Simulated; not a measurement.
# SeY, r2SCAN: a self-consistent calculation at fixed positions

Program: an electronic-structure code (development build), plane waves with its own PAW datasets. The cell matches entry 1527462 of the Crystallography Open Database, at 1.014 times its volume per atom.

## Input

Lengths are in Å, energies in eV and positions fractional. Keys for the starting density, mixing and convergence are left out.

```yaml
crystal:
  lattice:
    - [0.0, 2.888058, 2.888058]
    - [2.888058, 0.0, 2.888058]
    - [2.888058, 2.888058, 0.0]
  atoms:
    - { symbol: Se, position: [0.0, 0.0, 0.0] }
    - { symbol: "Y", position: [0.5, 0.5, 0.5] }
kpoints:
  mp_grid: { grid: [5, 5, 5], shift: [0.0, 0.0, 0.0] }
magnetization:
  spin_polarized: false
scf:
  occupations: { method: fermi_dirac }
  lower_state_search: "off"
hamiltonian:
  pseudopotentials: { kind: paw }
  xc: r2scan
basis:
  ecutwfc: 500
```

## Result

- Free energy: -9341.9192 eV per cell, -4670.9596 eV per atom (its zero depends on the PAW datasets)
- Energy extrapolated to zero smearing: -9341.9004 eV per cell
- Valence electrons: 27
- k-points at the start of the run: 10
- Spin: not polarised

Electrons near each atom are the smooth valence density's integral over a sphere (radii in Å: Se 1.40, Y 1.40). The spheres may overlap, only waves up to 11 Å⁻¹ are summed, and the values aren't ionic charges.

| Atom | Electrons |
|---|---|
| Se 1 | 15.25 |
| Y 2 | 8.84 |

Long-wave Fourier components of the smooth valence density, as its integral over the cell times exp(-iG·r), in electrons:

| h k l | d, Å | Re | Im |
|---|---|---|---|
| 0 0 1 | 3.335 | 5.82 | 0.00 |
| 0 1 0 | 3.335 | 5.82 | 0.00 |
| 1 0 0 | 3.335 | 5.82 | 0.00 |
| 1 1 1 | 3.335 | 5.82 | 0.00 |
| 0 1 1 | 2.888 | 15.6 | 0.00 |
| 1 0 1 | 2.888 | 15.6 | 0.00 |
| 1 1 0 | 2.888 | 15.6 | 0.00 |
| 0 1 -1 | 2.042 | 10.9 | 0.00 |
| 1 0 -1 | 2.042 | 10.9 | 0.00 |
| 1 1 2 | 2.042 | 10.9 | 0.00 |
| 1 2 1 | 2.042 | 10.9 | 0.00 |
| 1 -1 0 | 2.042 | 10.9 | 0.00 |
| 2 1 1 | 2.042 | 10.9 | 0.00 |
| 0 1 2 | 1.742 | 4.59 | 0.00 |

This state isn't known to be the ground state.
